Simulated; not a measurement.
# ErInNi4, PBE: a self-consistent calculation at fixed positions

Program: an electronic-structure code (development build), plane waves with its own PAW datasets. The cell is a slab in vacuum. It was generated, and needn't be a real material.

## Input

Lengths are in Å, energies in eV and positions fractional. Keys for the starting density, mixing and convergence are left out.

```yaml
crystal:
  lattice:
    - [5.191429, 0.0, 0.0]
    - [0.069246, 4.979309, 0.0]
    - [0.0, 0.0, 19.6045363]
  atoms:
    - { symbol: Er, position: [0.522244, 0.042467, 0.54234296] }
    - { symbol: In, position: [0.030772, 0.007544, 0.43357312] }
    - { symbol: Ni, position: [0.072222, 0.806403, 0.56642688] }
    - { symbol: Ni, position: [0.052281, 0.285558, 0.55347086] }
    - { symbol: Ni, position: [0.787779, 0.560337, 0.47521618] }
    - { symbol: Ni, position: [0.367883, 0.646369, 0.48409093] }
kpoints:
  mp_grid: { grid: [4, 4, 1], shift: [0.5, 0.5, 0.0] }
magnetization:
  spin_polarized: true
scf:
  occupations: { method: fermi_dirac }
hamiltonian:
  pseudopotentials: { kind: paw }
  xc: pbe
efield:
  axis: 3
  dipole_correction: true
basis:
  ecutwfc: 420
```

## Result

- Free energy: -41040.2689 eV per cell, -6840.0448 eV per atom (its zero depends on the PAW datasets)
- Energy extrapolated to zero smearing: -41040.1088 eV per cell
- Valence electrons: 107
- k-points at the start of the run: 8
- Spin: collinear
- Total spin moment of the cell: about 3.5 μB

Electrons near each atom are the smooth valence density's integral over a sphere (radii in Å: Er 1.40, In 1.40, Ni 1.38). The spheres may overlap, only waves up to 11 Å⁻¹ are summed, and the values aren't ionic charges. The spin moments are the program's own, from other spheres that don't overlap.

| Atom | Electrons | Spin moment, μB |
|---|---|---|
| Er 1 | 20.03 | 2.55 |
| In 2 | 11.41 | -0.01 |
| Ni 3 | 17.52 | 0.26 |
| Ni 4 | 17.49 | 0.22 |
| Ni 5 | 17.47 | 0.32 |
| Ni 6 | 17.65 | 0.27 |

Long-wave Fourier components of the smooth valence density, as its integral over the cell times exp(-iG·r), in electrons:

| h k l | d, Å | Re | Im |
|---|---|---|---|
| 0 0 1 | 19.605 | -101 | 9.09 |
| 0 0 2 | 9.802 | 85.4 | -16.5 |
| 0 0 3 | 6.535 | -62.8 | 21.0 |
| 1 0 0 | 5.191 | 14.8 | -8.05 |
| 1 0 1 | 5.018 | -7.97 | 9.75 |
| 1 0 -1 | 5.018 | -16.8 | 4.52 |
| 0 1 0 | 4.979 | 5.25 | 12.9 |
| 0 0 4 | 4.901 | 37.9 | -21.8 |
| 0 1 1 | 4.826 | -1.27 | -7.71 |
| 0 1 -1 | 4.826 | -5.91 | -17.3 |
| 1 0 2 | 4.587 | -2.42 | -9.38 |
| 1 0 -2 | 4.587 | 13.8 | 0.14 |
| 0 1 2 | 4.439 | -5.84 | 1.86 |
| 0 1 -2 | 4.439 | 3.95 | 20.9 |

This state isn't known to be the ground state. An open f shell has many self-consistent states, and a run often ends in a higher one.
